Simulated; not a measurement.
# Ni2SrSb2, r2SCAN: a self-consistent calculation at fixed positions

Program: an electronic-structure code (development build), plane waves with its own PAW datasets. The cell is strained, with displaced atoms. It was generated, and needn't be a real material.

## Input

Lengths are in Å, energies in eV and positions fractional. Keys for the starting density, mixing and convergence are left out.

```yaml
crystal:
  lattice:
    - [0.076769, 4.558871, 0.012673]
    - [4.603831, 0.076769, -0.000937]
    - [2.341431, 2.302511, -5.403704]
  atoms:
    - { symbol: Ni, position: [0.768266, 0.281134, 0.480313] }
    - { symbol: Ni, position: [0.203147, 0.755114, 0.518266] }
    - { symbol: Sr, position: [0.983413, 0.021733, 0.007364] }
    - { symbol: Sb, position: [0.418266, 0.361789, 0.223107] }
    - { symbol: Sb, position: [0.610891, 0.633858, 0.761328] }
kpoints:
  mp_grid: { grid: [4, 4, 4], shift: [0.5, 0.0, 0.5] }
magnetization:
  spin_polarized: false
scf:
  occupations: { method: fermi_dirac }
  lower_state_search: "off"
hamiltonian:
  pseudopotentials: { kind: paw }
  xc: r2scan
basis:
  ecutwfc: 500
```

## Result

- Free energy: -28245.2062 eV per cell, -5649.0412 eV per atom (its zero depends on the PAW datasets)
- Energy extrapolated to zero smearing: -28245.1555 eV per cell
- Valence electrons: 76
- k-points at the start of the run: 32
- Spin: not polarised

Electrons near each atom are the smooth valence density's integral over a sphere (radii in Å: Ni 1.38, Sr 1.40, Sb 1.40). The spheres may overlap, only waves up to 11 Å⁻¹ are summed, and the values aren't ionic charges.

| Atom | Electrons |
|---|---|
| Ni 1 | 17.37 |
| Ni 2 | 17.40 |
| Sr 3 | 8.01 |
| Sb 4 | 13.33 |
| Sb 5 | 13.32 |

Long-wave Fourier components of the smooth valence density, as the integral over the cell of the density times exp(-iG·r), in electrons:

| h k l | d, Å | Re | Im |
|---|---|---|---|
| 0 0 1 | 5.410 | -22.2 | -0.35 |
| 0 1 1 | 4.236 | -13.4 | -2.20 |
| 0 1 0 | 4.234 | -10.9 | -0.80 |
| 1 0 0 | 4.208 | -5.65 | 2.91 |
| 1 0 1 | 4.191 | -11.1 | 0.76 |
| 1 1 1 | 3.294 | -3.93 | -0.41 |
| 1 -1 0 | 3.185 | -4.63 | -6.41 |
| 0 1 2 | 2.839 | 16.0 | -0.56 |
| 0 1 -1 | 2.838 | 20.9 | -1.42 |
| 1 0 -1 | 2.836 | 3.56 | -1.19 |
| 1 0 2 | 2.820 | 14.5 | 0.03 |
| 1 1 0 | 2.818 | 31.5 | -0.88 |
| 1 1 2 | 2.809 | 32.8 | -0.87 |
| 1 -1 -1 | 2.750 | 34.7 | 5.29 |

This state isn't known to be the ground state. Spin polarisation was switched off, and a magnetic state may lie much lower.
